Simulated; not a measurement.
# Zn12Hf4, a composed functional: a self-consistent calculation at fixed positions

Program: an electronic-structure code (development build), plane waves with its own PAW datasets. The cell is a known structure type with other elements put in, at an estimated volume. It was generated, and needn't be a real material.

## Input

Lengths are in Å, energies in eV and positions fractional. Keys for the starting density, mixing and convergence are left out.

```yaml
crystal:
  lattice:
    - [5.605227, 0.0, 0.0]
    - [-2.802613, 4.854269, 0.0]
    - [0.0, 0.0, 9.157723]
  atoms:
    - { symbol: Zn, position: [0.5, 0.0, 0.0] }
    - { symbol: Zn, position: [0.5, 0.5, 0.5] }
    - { symbol: Zn, position: [0.0, 0.5, 0.0] }
    - { symbol: Zn, position: [0.5, 0.0, 0.5] }
    - { symbol: Zn, position: [0.5, 0.5, 0.0] }
    - { symbol: Zn, position: [0.0, 0.5, 0.5] }
    - { symbol: Hf, position: [0.3333, 0.6667, 0.25] }
    - { symbol: Hf, position: [0.6666, 0.3333, 0.75] }
    - { symbol: Hf, position: [0.0, 0.0, 0.0] }
    - { symbol: Hf, position: [0.0, 0.0, 0.5] }
    - { symbol: Zn, position: [0.833, 0.666, 0.25] }
    - { symbol: Zn, position: [0.167, 0.833, 0.75] }
    - { symbol: Zn, position: [0.334, 0.167, 0.25] }
    - { symbol: Zn, position: [0.167, 0.334, 0.75] }
    - { symbol: Zn, position: [0.833, 0.167, 0.25] }
    - { symbol: Zn, position: [0.666, 0.833, 0.75] }
kpoints:
  mp_grid: { grid: [4, 4, 2], shift: [0.0, 0.0, 0.5] }
magnetization:
  spin_polarized: false
scf:
  occupations: { method: fermi_dirac, width: 0.0611 }
  lower_state_search: "off"
hamiltonian:
  pseudopotentials: { kind: paw }
  xc: { exchange: slater, correlation: pbe }
basis:
  ecutwfc: 420
```

## Result

- Free energy: -100134.1820 eV per cell, -6258.3864 eV per atom (its zero depends on the PAW datasets)
- Energy extrapolated to zero smearing: -100134.1062 eV per cell
- Valence electrons: 248
- k-points at the start of the run: 7
- Spin: not polarised

Electrons near each atom are the smooth valence density's integral over a sphere (radii in Å: Zn 1.40, Hf 1.40). The spheres may overlap, only waves up to 11 Å⁻¹ are summed, and the values aren't ionic charges.

| Atom | Electrons |
|---|---|
| Zn 1 | 11.45 |
| Zn 2 | 11.45 |
| Zn 3 | 11.45 |
| Zn 4 | 11.45 |
| Zn 5 | 11.45 |
| Zn 6 | 11.45 |
| Hf 7 | 24.01 |
| Hf 8 | 24.01 |
| Hf 9 | 24.00 |
| Hf 10 | 24.00 |
| Zn 11 | 11.43 |
| Zn 12 | 11.43 |
| Zn 13 | 11.43 |
| Zn 14 | 11.43 |
| Zn 15 | 11.43 |
| Zn 16 | 11.43 |

Long-wave Fourier components of the smooth valence density, as its integral over the cell times exp(-iG·r), in electrons:

| h k l | d, Å | Re | Im |
|---|---|---|---|
| 0 1 0 | 4.854 | 11.3 | 0.00 |
| 1 -1 0 | 4.854 | 11.3 | -0.01 |
| 1 0 0 | 4.854 | 11.3 | -0.01 |
| 0 0 2 | 4.579 | 0.07 | 0.00 |
| 0 1 1 | 4.289 | 19.1 | 0.00 |
| 0 1 -1 | 4.289 | -19.1 | 0.00 |
| 1 0 1 | 4.289 | -19.1 | -0.01 |
| 1 0 -1 | 4.289 | 19.1 | 0.01 |
| 1 -1 1 | 4.289 | 19.1 | 0.01 |
| 1 -1 -1 | 4.289 | -19.1 | -0.01 |
| 0 1 2 | 3.331 | 28.9 | 0.00 |
| 0 1 -2 | 3.331 | 28.9 | 0.00 |
| 1 0 2 | 3.331 | 28.9 | 0.01 |
| 1 0 -2 | 3.331 | 28.9 | 0.01 |

This state isn't known to be the ground state.
